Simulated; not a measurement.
# O8Cu2Cr4, PBE +U: a self-consistent calculation at fixed positions

Program: an electronic-structure code (development build), plane waves with its own PAW datasets. The cell matches entry 2310653 of the Crystallography Open Database, at 0.967 times its volume per atom.

## Input

Lengths are in Å, energies in eV and positions fractional. Keys for the starting density, mixing and convergence are left out.

```yaml
crystal:
  lattice:
    - [-2.98590804, 2.98590804, 3.84608685]
    - [2.98590804, -2.98590804, 3.84608685]
    - [2.98590804, 2.98590804, -3.84608685]
  atoms:
    - { symbol: O, position: [0.148, 0.4, 0.308] }
    - { symbol: O, position: [0.6, 0.908, 0.748] }
    - { symbol: O, position: [0.092, 0.84, 0.692] }
    - { symbol: O, position: [0.16, 0.852, 0.252] }
    - { symbol: O, position: [0.602, 0.41, 0.752] }
    - { symbol: O, position: [0.15, 0.398, 0.808] }
    - { symbol: O, position: [0.658, 0.85, 0.248] }
    - { symbol: O, position: [0.59, 0.342, 0.192] }
    - { symbol: Cu, position: [0.0, 0.0, 0.0] }
    - { symbol: Cu, position: [0.75, 0.25, 0.5] }
    - { symbol: Cr, position: [0.375, 0.65, 0.775] }
    - { symbol: Cr, position: [0.35, 0.125, 0.725] }
    - { symbol: Cr, position: [0.875, 0.6, 0.225] }
    - { symbol: Cr, position: [0.4, 0.625, 0.275] }
kpoints:
  mp_grid: { grid: [4, 4, 4], shift: [0.5, 0.5, 0.5] }
magnetization:
  spin_polarized: true
scf:
  occupations: { method: fermi_dirac }
hamiltonian:
  pseudopotentials: { kind: paw }
  xc: pbe
  hubbard:
    projectors: all-electron-ortho-atomic
    sites:
      - { species: Cr, l: d, u_eff: 5.21 }
      - { species: Cu, l: d, u_eff: 2.28 }
basis:
  ecutwfc: 420
```

## Result

- Free energy: -31288.9623 eV per cell, -2234.9259 eV per atom (its zero depends on the PAW datasets)
- Energy extrapolated to zero smearing: -31288.9427 eV per cell
- Valence electrons: 142
- k-points at the start of the run: 32 (the crystal's symmetry wasn't imposed)
- Spin: collinear
- Total spin moment of the cell: about 10.0 μB

Electrons near each atom are the smooth valence density's integral over a sphere (radii in Å: O 0.95, Cu 1.40, Cr 1.40). The spheres may overlap, only waves up to 11 Å⁻¹ are summed, and the values aren't ionic charges. The spin moments are the program's own, from other spheres that don't overlap.

| Atom | Electrons | Spin moment, μB |
|---|---|---|
| O 1 | 5.79 | -0.12 |
| O 2 | 5.79 | -0.12 |
| O 3 | 5.79 | -0.12 |
| O 4 | 5.79 | -0.12 |
| O 5 | 5.79 | -0.12 |
| O 6 | 5.79 | -0.12 |
| O 7 | 5.79 | -0.12 |
| O 8 | 5.79 | -0.12 |
| Cu 9 | 19.13 | -0.59 |
| Cu 10 | 19.13 | -0.59 |
| Cr 11 | 14.12 | 2.47 |
| Cr 12 | 14.12 | 2.47 |
| Cr 13 | 14.12 | 2.47 |
| Cr 14 | 14.12 | 2.47 |

Long-wave Fourier components of the smooth valence density, as its integral over the cell times exp(-iG·r), in electrons:

| h k l | d, Å | Re | Im |
|---|---|---|---|
| 0 1 0 | 4.717 | -1.70 | 1.70 |
| 0 1 -1 | 4.717 | -1.70 | -1.70 |
| 1 0 0 | 4.717 | -1.70 | -1.70 |
| 1 0 -1 | 4.717 | -1.70 | 1.70 |
| 1 -1 1 | 2.986 | 28.1 | 0.00 |
| 1 -1 -1 | 2.986 | 28.1 | 0.00 |
| 0 2 -1 | 2.843 | 27.8 | -0.41 |
| 1 1 0 | 2.843 | 27.8 | 0.41 |
| 1 1 -2 | 2.843 | 27.8 | 0.41 |
| 2 0 -1 | 2.843 | 27.8 | -0.41 |
| 0 1 1 | 2.523 | 19.7 | 25.2 |
| 0 1 -2 | 2.523 | 25.2 | -19.7 |
| 1 0 1 | 2.523 | 25.2 | -19.7 |
| 1 0 -2 | 2.523 | 19.7 | 25.2 |

This state isn't known to be the ground state.
